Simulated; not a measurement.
# RbNbO3, HSE06: a self-consistent calculation at fixed positions

Program: an electronic-structure code (development build), plane waves with its own PAW datasets. The cell is strained, with displaced atoms. It was generated, and needn't be a real material.

## Input

Lengths are in Å, energies in eV and positions fractional. Keys for the starting density, mixing and convergence are left out.

```yaml
crystal:
  lattice:
    - [-3.973657, 0.052553, 0.022311]
    - [0.021922, -2.82808, 3.005259]
    - [-0.054685, 2.859476, 3.036424]
  atoms:
    - { symbol: Rb, position: [0.017525, 0.016502, 0.027209], spin: 0.0 }
    - { symbol: Nb, position: [0.49512, 0.526126, 0.502006], spin: 1.0 }
    - { symbol: O, position: [0.008158, 0.542125, 0.524924], spin: 0.0 }
    - { symbol: O, position: [0.50354, 0.047433, 0.535086], spin: 0.0 }
    - { symbol: O, position: [0.49997, 0.527559, 0.050855], spin: 0.0 }
kpoints:
  mp_grid: { grid: [3, 3, 3], shift: [0, 0, 0] }
magnetization:
  spin_polarized: true
scf:
  occupations: { method: cold, width: 0.0219 }
hamiltonian:
  pseudopotentials: { kind: paw }
  xc: hse06
basis:
  ecutwfc: 420
```

## Result

The hybrid ran on the mesh above. Its free energy and density were then corrected to a 5×5×4 mesh, by adding the change that a PBE run showed between the two meshes.

- Free energy: -9530.3805 eV per cell, -1906.0761 eV per atom (its zero depends on the PAW datasets)
- Valence electrons: 40
- k-points at the start of the run: 14
- Spin: collinear, with every site's spin moment under 0.01 μB

Electrons near each atom are the smooth valence density's integral over a sphere (radii in Å: Rb 1.40, Nb 1.40, O 0.95). The spheres may overlap, only waves up to 11 Å⁻¹ are summed, and the values aren't ionic charges.

| Atom | Electrons |
|---|---|
| Rb 1 | 7.57 |
| Nb 2 | 11.76 |
| O 3 | 5.80 |
| O 4 | 5.74 |
| O 5 | 5.76 |

Long-wave Fourier components of the smooth valence density, as the integral over the cell of the density times exp(-iG·r), in electrons:

| h k l | d, Å | Re | Im |
|---|---|---|---|
| 0 0 1 | 4.162 | -8.24 | -0.61 |
| 0 1 0 | 4.119 | -7.89 | 1.50 |
| 1 0 0 | 3.972 | -7.94 | -1.04 |
| 0 1 1 | 3.021 | 6.72 | 0.34 |
| 1 0 1 | 2.913 | 5.93 | 0.32 |
| 1 -1 0 | 2.877 | 5.83 | -0.21 |
| 0 1 -1 | 2.843 | 5.64 | -1.47 |
| 1 1 0 | 2.842 | 5.89 | 0.39 |
| 1 0 -1 | 2.836 | 5.80 | -0.50 |
| 1 1 1 | 2.417 | 7.75 | -5.96 |
| 1 -1 -1 | 2.392 | 8.13 | 4.45 |
| 1 -1 1 | 2.341 | 8.99 | -1.51 |
| 1 1 -1 | 2.283 | 8.65 | 0.05 |
| 0 0 2 | 2.081 | 14.5 | -5.12 |

This state isn't known to be the ground state.
